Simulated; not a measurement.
# Dy2Si2Au2, r2SCAN: a self-consistent calculation at fixed positions

Program: an electronic-structure code (development build), plane waves with its own PAW datasets. The cell is a known structure type with other elements put in, at an estimated volume. It was generated, and needn't be a real material.

## Input

Lengths are in Å, energies in eV and positions fractional. Keys for the starting density, mixing and convergence are left out.

```yaml
crystal:
  lattice:
    - [2.18006037, 3.77597519, 0.0]
    - [-2.18006037, 3.77597519, 0.0]
    - [0.0, 0.0, 7.30705989]
  atoms:
    - { symbol: Dy, position: [0.0, 0.0, 0.0] }
    - { symbol: Dy, position: [0.0, 0.0, 0.5] }
    - { symbol: Si, position: [0.3333, 0.3334, 0.295] }
    - { symbol: Si, position: [0.3334, 0.3333, 0.705] }
    - { symbol: Au, position: [0.6667, 0.6666, 0.222] }
    - { symbol: Au, position: [0.6666, 0.6667, 0.778] }
kpoints:
  mp_grid: { grid: [5, 5, 3], shift: [0.0, 0.0, 0.0] }
magnetization:
  spin_polarized: false
scf:
  occupations: { method: gaussian, width: 0.0944 }
hamiltonian:
  pseudopotentials: { kind: paw }
  xc: r2scan
basis:
  ecutwfc: 500
```

## Result

- Free energy: -48836.6259 eV per cell, -8139.4376 eV per atom (its zero depends on the PAW datasets)
- Energy extrapolated to zero smearing: -48836.5428 eV per cell
- Valence electrons: 86
- k-points at the start of the run: 38 (the crystal's symmetry wasn't imposed)
- Spin: not polarised

Electrons near each atom are the smooth valence density's integral over a sphere (radii in Å: Dy 1.40, Si 1.40, Au 1.40). The spheres may overlap, only waves up to 11 Å⁻¹ are summed, and the values aren't ionic charges.

| Atom | Electrons |
|---|---|
| Dy 1 | 17.84 |
| Dy 2 | 17.91 |
| Si 3 | 3.41 |
| Si 4 | 3.41 |
| Au 5 | 18.07 |
| Au 6 | 18.07 |

Long-wave Fourier components of the smooth valence density, as the integral over the cell of the density times exp(-iG·r), in electrons:

| h k l | d, Å | Re | Im |
|---|---|---|---|
| 0 0 1 | 7.307 | 4.26 | 0.00 |
| 0 1 0 | 3.776 | 13.4 | 21.0 |
| 1 0 0 | 3.776 | 13.4 | 21.0 |
| 1 1 0 | 3.776 | 13.4 | -21.0 |
| 0 0 2 | 3.654 | 0.21 | 0.00 |
| 0 1 1 | 3.355 | -1.85 | 4.64 |
| 0 1 -1 | 3.355 | -1.83 | 4.63 |
| 1 0 1 | 3.355 | -1.84 | 4.62 |
| 1 0 -1 | 3.355 | -1.84 | 4.65 |
| 1 1 1 | 3.355 | -1.84 | -4.64 |
| 1 1 -1 | 3.355 | -1.84 | -4.63 |
| 0 1 2 | 2.626 | 32.9 | -15.7 |
| 0 1 -2 | 2.626 | 32.9 | -15.7 |
| 1 0 2 | 2.626 | 32.9 | -15.7 |

This state isn't known to be the ground state. Spin polarisation was switched off, and a magnetic state may lie much lower.
